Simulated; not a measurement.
# Ta4Te4Se4Ga, PBE: a self-consistent calculation at fixed positions

Program: an electronic-structure code (development build), plane waves with its own PAW datasets. The cell is strained, with displaced atoms. It was generated, and needn't be a real material.

## Input

Lengths are in Å, energies in eV and positions fractional. Keys for the starting density, mixing and convergence are left out.

```yaml
crystal:
  lattice:
    - [0.011977, 5.432488, 5.39135]
    - [5.356911, 0.05141, 5.351916]
    - [5.375923, 5.412068, 0.032397]
  atoms:
    - { symbol: Ta, position: [0.5709, 0.615963, 0.610921] }
    - { symbol: Ta, position: [0.218681, 0.595539, 0.605181] }
    - { symbol: Ta, position: [0.60845, 0.591197, 0.193856] }
    - { symbol: Ta, position: [0.601747, 0.217423, 0.591824] }
    - { symbol: Te, position: [0.860617, 0.856018, 0.866707] }
    - { symbol: Te, position: [0.397093, 0.862905, 0.884953] }
    - { symbol: Te, position: [0.858666, 0.87418, 0.404015] }
    - { symbol: Te, position: [0.885489, 0.384403, 0.863017] }
    - { symbol: Se, position: [0.369236, 0.361283, 0.367899] }
    - { symbol: Se, position: [0.891222, 0.3741, 0.365763] }
    - { symbol: Se, position: [0.359327, 0.365868, 0.91051] }
    - { symbol: Se, position: [0.366497, 0.914318, 0.370049] }
    - { symbol: Ga, position: [0.000697, 0.996295, 0.003366] }
kpoints:
  mp_grid: { grid: [3, 3, 3], shift: [0.5, 0.0, 0.5] }
magnetization:
  spin_polarized: false
scf:
  occupations: { method: fermi_dirac }
  lower_state_search: "off"
hamiltonian:
  pseudopotentials: { kind: paw }
  xc: pbe
basis:
  ecutwfc: 420
```

## Result

- Free energy: -93314.8150 eV per cell, -7178.0627 eV per atom (its zero depends on the PAW datasets)
- Energy extrapolated to zero smearing: -93314.7310 eV per cell
- Valence electrons: 193
- k-points at the start of the run: 14
- Spin: not polarised

Electrons near each atom are the smooth valence density's integral over a sphere (radii in Å: Ta 1.40, Te 1.40, Se 1.40, Ga 1.40). The spheres may overlap, only waves up to 11 Å⁻¹ are summed, and the values aren't ionic charges.

| Atom | Electrons |
|---|---|
| Ta 1 | 11.28 |
| Ta 2 | 11.33 |
| Ta 3 | 11.27 |
| Ta 4 | 11.34 |
| Te 5 | 14.27 |
| Te 6 | 14.30 |
| Te 7 | 14.26 |
| Te 8 | 14.29 |
| Se 9 | 15.17 |
| Se 10 | 15.24 |
| Se 11 | 15.23 |
| Se 12 | 15.16 |
| Ga 13 | 12.45 |

Long-wave Fourier components of the smooth valence density, as its integral over the cell times exp(-iG·r), in electrons:

| h k l | d, Å | Re | Im |
|---|---|---|---|
| 1 1 1 | 6.238 | -13.5 | -7.36 |
| 1 0 0 | 6.220 | -13.6 | 6.06 |
| 0 0 1 | 6.189 | -10.3 | 6.89 |
| 0 1 0 | 6.159 | -12.0 | 6.15 |
| 1 0 1 | 5.396 | 16.8 | -0.17 |
| 0 1 1 | 5.360 | 9.39 | 0.02 |
| 1 1 0 | 5.355 | 12.3 | -0.36 |
| 2 1 1 | 3.827 | 17.0 | -4.25 |
| 1 1 2 | 3.814 | 13.9 | -4.71 |
| 1 -1 0 | 3.792 | 14.9 | 2.22 |
| 1 0 -1 | 3.791 | 14.1 | -2.28 |
| 1 2 1 | 3.786 | 16.0 | -1.03 |
| 0 1 -1 | 3.776 | 15.2 | 3.14 |
| 2 1 2 | 3.267 | 15.3 | -5.60 |

This state isn't known to be the ground state.
